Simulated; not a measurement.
# In8Ni2Ho2, a composed functional: a self-consistent calculation at fixed positions

Program: an electronic-structure code (development build), plane waves with its own PAW datasets. The cell is a known structure type with other elements put in, at an estimated volume. It was generated, and needn't be a real material.

## Input

Lengths are in Å, energies in eV and positions fractional. Keys for the starting density, mixing and convergence are left out.

```yaml
crystal:
  lattice:
    - [4.38686, 0.0, 0.0]
    - [2.19343, -8.204391, 0.0]
    - [0.0, 0.0, -7.084134]
  atoms:
    - { symbol: In, position: [0.5, 0.0, 0.0] }
    - { symbol: In, position: [0.5, 0.0, 0.5] }
    - { symbol: In, position: [0.316, 0.368, 0.949] }
    - { symbol: In, position: [0.684, 0.632, 0.449] }
    - { symbol: In, position: [0.684, 0.632, 0.051] }
    - { symbol: In, position: [0.316, 0.368, 0.551] }
    - { symbol: Ni, position: [0.774, 0.452, 0.75] }
    - { symbol: Ni, position: [0.226, 0.548, 0.25] }
    - { symbol: Ho, position: [0.119, 0.762, 0.75] }
    - { symbol: Ho, position: [0.881, 0.238, 0.25] }
    - { symbol: In, position: [0.927, 0.146, 0.75] }
    - { symbol: In, position: [0.073, 0.854, 0.25] }
kpoints:
  mp_grid: { grid: [4, 3, 3], shift: [0.0, 0.0, 0.0] }
magnetization:
  spin_polarized: false
scf:
  occupations: { method: fermi_dirac }
  lower_state_search: "off"
hamiltonian:
  pseudopotentials: { kind: paw }
  xc: { exchange: { pbe: 0.61, b88: 0.39 }, correlation: lda }
basis:
  ecutwfc: 420
```

## Result

- Free energy: -79852.1854 eV per cell, -6654.3488 eV per atom (its zero depends on the PAW datasets)
- Energy extrapolated to zero smearing: -79851.4753 eV per cell
- Valence electrons: 182
- k-points at the start of the run: 14
- Spin: not polarised

Electrons near each atom are the smooth valence density's integral over a sphere (radii in Å: In 1.40, Ni 1.38, Ho 1.40). The spheres may overlap, only waves up to 11 Å⁻¹ are summed, and the values aren't ionic charges.

| Atom | Electrons |
|---|---|
| In 1 | 11.57 |
| In 2 | 11.57 |
| In 3 | 11.69 |
| In 4 | 11.69 |
| In 5 | 11.69 |
| In 6 | 11.69 |
| Ni 7 | 17.78 |
| Ni 8 | 17.78 |
| Ho 9 | 18.97 |
| Ho 10 | 18.97 |
| In 11 | 11.64 |
| In 12 | 11.64 |

Long-wave Fourier components of the smooth valence density, as its integral over the cell times exp(-iG·r), in electrons:

| h k l | d, Å | Re | Im |
|---|---|---|---|
| 0 1 0 | 8.204 | -24.0 | 0.00 |
| 0 1 1 | 5.362 | 1.09 | 0.00 |
| 0 1 -1 | 5.362 | -1.09 | 0.00 |
| 1 0 0 | 4.238 | 11.1 | 0.00 |
| 1 1 0 | 4.238 | 11.1 | 0.00 |
| 0 2 0 | 4.102 | 4.22 | 0.00 |
| 1 0 1 | 3.637 | -6.36 | 0.00 |
| 1 0 -1 | 3.637 | 6.36 | 0.00 |
| 1 1 1 | 3.637 | 6.35 | 0.00 |
| 1 1 -1 | 3.637 | -6.35 | 0.00 |
| 0 2 1 | 3.550 | -15.4 | 0.00 |
| 0 2 -1 | 3.550 | 15.4 | 0.00 |
| 0 0 2 | 3.542 | -31.8 | 0.00 |
| 1 2 0 | 3.422 | -12.6 | 0.00 |

This state isn't known to be the ground state.
